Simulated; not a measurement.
# PrBa7O8, PBE +U: a self-consistent calculation at fixed positions

Program: an electronic-structure code (development build), plane waves with its own PAW datasets. The cell is a crystal's, with a point defect. It was generated, and needn't be a real material.

## Input

Lengths are in Å, energies in eV and positions fractional. Keys for the starting density, mixing and convergence are left out.

```yaml
crystal:
  lattice:
    - [0.0, 5.53162675, 5.53162675]
    - [5.53162675, 0.0, 5.53162675]
    - [5.53162675, 5.53162675, 0.0]
  atoms:
    - { symbol: Pr, position: [0.0, 0.0, 0.0], spin: 2.0 }
    - { symbol: Ba, position: [0.0, 0.0, 0.5] }
    - { symbol: Ba, position: [0.0, 0.5, 0.0] }
    - { symbol: Ba, position: [0.0, 0.5, 0.5] }
    - { symbol: Ba, position: [0.5, 0.0, 0.0] }
    - { symbol: Ba, position: [0.5, 0.0, 0.5] }
    - { symbol: Ba, position: [0.5, 0.5, 0.0] }
    - { symbol: Ba, position: [0.5, 0.5, 0.5] }
    - { symbol: O, position: [0.25, 0.25, 0.25] }
    - { symbol: O, position: [0.251977765, 0.251977765, 0.748022235] }
    - { symbol: O, position: [0.251977765, 0.748022235, 0.251977765] }
    - { symbol: O, position: [0.251977765, 0.748022235, 0.748022235] }
    - { symbol: O, position: [0.748022235, 0.251977765, 0.251977765] }
    - { symbol: O, position: [0.748022235, 0.251977765, 0.748022235] }
    - { symbol: O, position: [0.748022235, 0.748022235, 0.251977765] }
    - { symbol: O, position: [0.75, 0.75, 0.75] }
kpoints:
  mp_grid: { grid: [3, 3, 3], shift: [0.0, 0.0, 0.0] }
magnetization:
  spin_polarized: true
scf:
  occupations: { method: fermi_dirac, width: 0.0237 }
hamiltonian:
  pseudopotentials: { kind: paw }
  xc: pbe
  hubbard:
    projectors: all-electron-ortho-atomic
    sites: [{ species: Pr, l: f, u_eff: 2.09 }]
basis:
  ecutwfc: 420
total_charge: 1
```

## Result

- Free energy: -53151.1474 eV per cell, -3321.9467 eV per atom (its zero depends on the PAW datasets)
- Energy extrapolated to zero smearing: -53151.1474 eV per cell
- Valence electrons: 130
- k-points at the start of the run: 14 (the crystal's symmetry wasn't imposed)
- Spin: collinear
- Total spin moment of the cell: about 2.0 μB

Electrons near each atom are the smooth valence density's integral over a sphere (radii in Å: Pr 1.40, Ba 1.40, O 0.95). The spheres may overlap, only waves up to 11 Å⁻¹ are summed, and the values aren't ionic charges. The spin moments are the program's own, from other spheres that don't overlap.

| Atom | Electrons | Spin moment, μB |
|---|---|---|
| Pr 1 | 10.17 | 2.00 |
| Ba 2 | 7.41 | 0.00 |
| Ba 3 | 7.41 | 0.00 |
| Ba 4 | 7.41 | 0.00 |
| Ba 5 | 7.41 | 0.00 |
| Ba 6 | 7.41 | 0.00 |
| Ba 7 | 7.41 | 0.00 |
| Ba 8 | 7.40 | 0.00 |
| O 9 | 5.57 | 0.00 |
| O 10 | 5.56 | -0.02 |
| O 11 | 5.56 | -0.02 |
| O 12 | 5.56 | -0.02 |
| O 13 | 5.56 | -0.02 |
| O 14 | 5.56 | -0.02 |
| O 15 | 5.56 | -0.02 |
| O 16 | 5.57 | 0.00 |

Eigenvalues of the Hubbard occupation matrices (spin up; spin down):

- Pr 1 4f: 0.01 0.01 0.02 0.04 0.04 1.00 1.00; 0.00 0.01 0.01 0.01 0.02 0.02 0.02

Long-wave Fourier components of the smooth valence density, as its integral over the cell times exp(-iG·r), in electrons:

| h k l | d, Å | Re | Im |
|---|---|---|---|
| 0 0 1 | 6.387 | 2.27 | 0.00 |
| 0 1 0 | 6.387 | 2.27 | 0.00 |
| 1 0 0 | 6.387 | 2.27 | 0.00 |
| 1 1 1 | 6.387 | 2.27 | 0.00 |
| 0 1 1 | 5.532 | 2.47 | 0.00 |
| 1 0 1 | 5.532 | 2.47 | 0.00 |
| 1 1 0 | 5.532 | 2.47 | 0.00 |
| 0 1 -1 | 3.912 | 2.42 | 0.00 |
| 1 0 -1 | 3.912 | 2.42 | 0.00 |
| 1 1 2 | 3.912 | 2.42 | 0.00 |
| 1 2 1 | 3.912 | 2.42 | 0.00 |
| 1 -1 0 | 3.912 | 2.42 | 0.00 |
| 2 1 1 | 3.912 | 2.42 | 0.00 |
| 1 1 -1 | 3.336 | 2.34 | 0.00 |

This state isn't known to be the ground state. An open f shell has many self-consistent states, and a run often ends in a higher one.
